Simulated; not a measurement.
# KCd4P3, a composed functional: a self-consistent calculation at fixed positions

Program: an electronic-structure code (development build), plane waves with its own PAW datasets. The cell is strained, with displaced atoms. It was generated, and needn't be a real material.

## Input

Lengths are in Å, energies in eV and positions fractional. Keys for the starting density, mixing and convergence are left out.

```yaml
crystal:
  lattice:
    - [4.179176, -0.022113, 0.064563]
    - [-2.108739, 3.599345, 0.021996]
    - [-1.921066, 1.376943, 11.720254]
  atoms:
    - { symbol: K, position: [0.546708, 0.536416, 0.498775] }
    - { symbol: Cd, position: [0.092607, 0.899142, 0.266421] }
    - { symbol: Cd, position: [0.899279, 0.130265, 0.729434] }
    - { symbol: Cd, position: [0.322257, 0.707412, 0.906069] }
    - { symbol: Cd, position: [0.723491, 0.310105, 0.096537] }
    - { symbol: P, position: [0.228114, 0.793422, 0.672674] }
    - { symbol: P, position: [0.780047, 0.252864, 0.300328] }
    - { symbol: P, position: [0.976669, 0.979835, 0.999029] }
kpoints:
  mp_grid: { grid: [5, 5, 2], shift: [0.5, 0.5, 0.0] }
magnetization:
  spin_polarized: false
scf:
  occupations: { method: fermi_dirac }
  lower_state_search: "off"
hamiltonian:
  pseudopotentials: { kind: paw }
  xc: { exchange: slater, correlation: lda }
total_charge: 2
basis:
  ecutwfc: 420
```

## Result

- Free energy: -36165.2082 eV per cell, -4520.6510 eV per atom (its zero depends on the PAW datasets)
- Energy extrapolated to zero smearing: -36165.1374 eV per cell
- Valence electrons: 102
- k-points at the start of the run: 26
- Spin: not polarised

Electrons near each atom are the smooth valence density's integral over a sphere (radii in Å: K 1.40, Cd 1.40, P 1.39). The spheres may overlap, only waves up to 11 Å⁻¹ are summed, and the values aren't ionic charges.

| Atom | Electrons |
|---|---|
| K 1 | 7.82 |
| Cd 2 | 18.90 |
| Cd 3 | 18.81 |
| Cd 4 | 18.70 |
| Cd 5 | 18.82 |
| P 6 | 4.33 |
| P 7 | 4.55 |
| P 8 | 4.34 |

Long-wave Fourier components of the smooth valence density, as its integral over the cell times exp(-iG·r), in electrons:

| h k l | d, Å | Re | Im |
|---|---|---|---|
| 0 0 1 | 11.726 | 20.0 | -0.67 |
| 0 0 2 | 5.863 | -15.6 | -1.85 |
| 0 0 3 | 3.909 | 5.22 | 1.79 |
| 1 -1 -1 | 3.605 | 15.0 | 4.20 |
| 1 0 0 | 3.589 | 13.0 | 4.00 |
| 1 -1 0 | 3.561 | -13.3 | 2.08 |
| 0 1 0 | 3.558 | 9.96 | 0.00 |
| 0 1 1 | 3.535 | -3.20 | -0.51 |
| 1 0 -1 | 3.492 | -5.85 | 2.45 |
| 1 0 1 | 3.375 | 0.26 | -3.01 |
| 1 -1 -2 | 3.340 | 5.83 | -2.32 |
| 0 1 -1 | 3.287 | -2.46 | 0.03 |
| 1 -1 1 | 3.240 | -56.6 | -0.01 |
| 0 1 2 | 3.235 | -53.5 | 5.17 |

This state isn't known to be the ground state.
